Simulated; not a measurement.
# Bi3VSe4, r2SCAN: a self-consistent calculation at fixed positions

Program: an electronic-structure code (development build), plane waves with its own PAW datasets. The cell is a known structure type with other elements put in, then strained and with its atoms displaced. It was generated, and needn't be a real material.

## Input

Lengths are in Å, energies in eV and positions fractional. Keys for the starting density, mixing and convergence are left out.

```yaml
crystal:
  lattice:
    - [6.125749, -0.026115, 0.122966]
    - [-0.026115, 5.991163, 0.020963]
    - [0.122966, 0.020963, 6.020239]
  atoms:
    - { symbol: Bi, position: [0.006327, 0.489308, 0.505014] }
    - { symbol: Bi, position: [0.482387, 0.01403, 0.49188] }
    - { symbol: Bi, position: [0.499126, 0.50176, 0.960666] }
    - { symbol: V, position: [0.497316, 0.465693, 0.509642] }
    - { symbol: Se, position: [0.242787, 0.19973, 0.24974] }
    - { symbol: Se, position: [0.302923, 0.753148, 0.73089] }
    - { symbol: Se, position: [0.763452, 0.762239, 0.274373] }
    - { symbol: Se, position: [0.7523, 0.248727, 0.739473] }
kpoints:
  mp_grid: { grid: [3, 3, 3], shift: [0.5, 0.0, 0.0] }
magnetization:
  spin_polarized: false
scf:
  occupations: { method: fermi_dirac, width: 0.1146 }
  lower_state_search: "off"
hamiltonian:
  pseudopotentials: { kind: paw }
  xc: r2scan
basis:
  ecutwfc: 500
```

## Result

- Free energy: -62056.3374 eV per cell, -7757.0422 eV per atom (its zero depends on the PAW datasets)
- Energy extrapolated to zero smearing: -62056.1656 eV per cell
- Valence electrons: 122
- k-points at the start of the run: 14
- Spin: not polarised

Electrons near each atom are the smooth valence density's integral over a sphere (radii in Å: Bi 1.40, V 1.40, Se 1.40). The spheres may overlap, only waves up to 11 Å⁻¹ are summed, and the values aren't ionic charges.

| Atom | Electrons |
|---|---|
| Bi 1 | 12.98 |
| Bi 2 | 13.27 |
| Bi 3 | 13.06 |
| V 4 | 12.30 |
| Se 5 | 15.25 |
| Se 6 | 15.53 |
| Se 7 | 15.12 |
| Se 8 | 15.37 |

Long-wave Fourier components of the smooth valence density, as its integral over the cell times exp(-iG·r), in electrons:

| h k l | d, Å | Re | Im |
|---|---|---|---|
| 1 0 0 | 6.122 | -26.4 | -1.36 |
| 0 0 1 | 6.016 | -28.9 | 3.51 |
| 0 1 0 | 5.991 | -17.6 | -3.59 |
| 1 0 1 | 4.381 | -0.79 | -7.86 |
| 1 -1 0 | 4.301 | 0.05 | -2.09 |
| 1 1 0 | 4.263 | -0.37 | -5.23 |
| 0 1 1 | 4.261 | 0.21 | -7.54 |
| 0 1 -1 | 4.230 | -1.05 | 9.97 |
| 1 0 -1 | 4.207 | 1.22 | 8.36 |
| 1 -1 1 | 3.538 | 11.0 | -41.3 |
| 1 1 1 | 3.534 | 19.6 | 47.4 |
| 1 -1 -1 | 3.461 | 25.1 | 45.5 |
| 1 1 -1 | 3.425 | 15.7 | -49.9 |
| 2 0 0 | 3.061 | -9.10 | 9.57 |

This state isn't known to be the ground state.
